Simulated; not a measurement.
# Ir2O4, r2SCAN: a self-consistent calculation at fixed positions

Program: an electronic-structure code (development build), plane waves with its own PAW datasets. The cell is a known structure type with other elements put in, at an estimated volume. It was generated, and needn't be a real material.

## Input

Lengths are in Å, energies in eV and positions fractional. Keys for the starting density, mixing and convergence are left out.

```yaml
crystal:
  lattice:
    - [4.576727, 0.0, 0.0]
    - [0.0, 4.576727, 0.0]
    - [0.0, 0.0, 3.160087]
  atoms:
    - { symbol: Ir, position: [0.0, 0.0, 0.0] }
    - { symbol: Ir, position: [0.5, 0.5, 0.5] }
    - { symbol: O, position: [0.3053, 0.3053, 0.0] }
    - { symbol: O, position: [0.1947, 0.8053, 0.5] }
    - { symbol: O, position: [0.6947, 0.6947, 0.0] }
    - { symbol: O, position: [0.8053, 0.1947, 0.5] }
kpoints:
  mp_grid: { grid: [4, 4, 6], shift: [0.0, 0.0, 0.5] }
magnetization:
  spin_polarized: false
scf:
  occupations: { method: fermi_dirac }
  lower_state_search: "off"
hamiltonian:
  pseudopotentials: { kind: paw }
  xc: r2scan
basis:
  ecutwfc: 500
```

## Result

- Free energy: -26167.0215 eV per cell, -4361.1702 eV per atom (its zero depends on the PAW datasets)
- Energy extrapolated to zero smearing: -26166.9706 eV per cell
- Valence electrons: 58
- k-points at the start of the run: 18
- Spin: not polarised

Electrons near each atom are the smooth valence density's integral over a sphere (radii in Å: Ir 1.40, O 0.95). The spheres may overlap, only waves up to 11 Å⁻¹ are summed, and the values aren't ionic charges.

| Atom | Electrons |
|---|---|
| Ir 1 | 16.40 |
| Ir 2 | 16.40 |
| O 3 | 5.76 |
| O 4 | 5.76 |
| O 5 | 5.76 |
| O 6 | 5.76 |

Long-wave Fourier components of the smooth valence density, as its integral over the cell times exp(-iG·r), in electrons:

| h k l | d, Å | Re | Im |
|---|---|---|---|
| 1 1 0 | 3.236 | 22.9 | 0.00 |
| 1 -1 0 | 3.236 | 22.9 | 0.00 |
| 0 1 1 | 2.600 | 11.4 | 0.00 |
| 0 1 -1 | 2.600 | 11.4 | 0.00 |
| 1 0 1 | 2.600 | 11.4 | 0.00 |
| 1 0 -1 | 2.600 | 11.4 | 0.00 |
| 0 2 0 | 2.288 | 3.51 | 0.00 |
| 2 0 0 | 2.288 | 3.51 | 0.00 |
| 1 1 1 | 2.261 | -12.2 | 0.00 |
| 1 1 -1 | 2.261 | -12.2 | 0.00 |
| 1 -1 1 | 2.261 | 12.2 | 0.00 |
| 1 -1 -1 | 2.261 | 12.2 | 0.00 |
| 1 2 0 | 2.047 | 7.51 | 0.00 |
| 1 -2 0 | 2.047 | -7.51 | 0.00 |

This state isn't known to be the ground state.
